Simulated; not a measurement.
# C2H4, PBE: a self-consistent calculation at fixed positions

Program: an electronic-structure code (development build), plane waves with its own PAW datasets. The system is an isolated atom, molecule or cluster in a periodic box.

## Input

Lengths are in Å, energies in eV and positions fractional. Keys for the starting density, mixing and convergence are left out.

```yaml
crystal:
  lattice:
    - [10.954562, 0.0, 0.0]
    - [0.0, 11.400295, 0.0]
    - [0.0, 0.0, 9.514755]
  atoms:
    - { symbol: C, position: [0.517599724, 0.456856301, 0.50615217] }
    - { symbol: C, position: [0.488781006, 0.55727447, 0.471982271] }
    - { symbol: H, position: [0.608949769, 0.428013111, 0.549774635] }
    - { symbol: H, position: [0.443873764, 0.375760777, 0.51529516] }
    - { symbol: H, position: [0.391050231, 0.568850662, 0.450225365] }
    - { symbol: H, position: [0.566226323, 0.624239223, 0.469249757] }
kpoints:
  mp_grid: { grid: [1, 1, 1], shift: [0.0, 0.0, 0.0] }
magnetization:
  spin_polarized: false
scf:
  occupations: { method: fixed }
  lower_state_search: "off"
hamiltonian:
  pseudopotentials: { kind: paw }
  xc: pbe
basis:
  ecutwfc: 420
```

## Result

- Free energy: -564.5257 eV per cell, -94.0876 eV per atom (its zero depends on the PAW datasets)
- Valence electrons: 12
- k-points at the start of the run: 1
- Spin: not polarised

Electrons near each atom are the smooth valence density's integral over a sphere (radii in Å: C 1.06, H 0.66). The spheres may overlap, only waves up to 11 Å⁻¹ are summed, and the values aren't ionic charges.

| Atom | Electrons |
|---|---|
| C 1 | 4.62 |
| C 2 | 4.74 |
| H 3 | 0.82 |
| H 4 | 0.73 |
| H 5 | 0.85 |
| H 6 | 0.80 |

Long-wave Fourier components of the smooth valence density, as its integral over the cell times exp(-iG·r), in electrons:

| h k l | d, Å | Re | Im |
|---|---|---|---|
| 0 1 0 | 11.400 | -10.5 | 0.30 |
| 1 0 0 | 10.955 | -11.0 | 0.20 |
| 0 0 1 | 9.515 | -11.2 | -0.62 |
| 1 1 0 | 7.899 | 9.82 | -0.47 |
| 1 -1 0 | 7.899 | 9.36 | 0.10 |
| 0 1 1 | 7.305 | 10.4 | 0.28 |
| 0 1 -1 | 7.305 | 9.08 | -0.79 |
| 1 0 1 | 7.183 | 9.95 | 0.39 |
| 1 0 -1 | 7.183 | 10.5 | -0.78 |
| 1 1 1 | 6.077 | -9.45 | -0.07 |
| 1 1 -1 | 6.077 | -8.83 | 0.92 |
| 1 -1 1 | 6.077 | -7.90 | -0.59 |
| 1 -1 -1 | 6.077 | -9.58 | 0.45 |
| 0 2 0 | 5.700 | 6.73 | -0.46 |

This state isn't known to be the ground state.
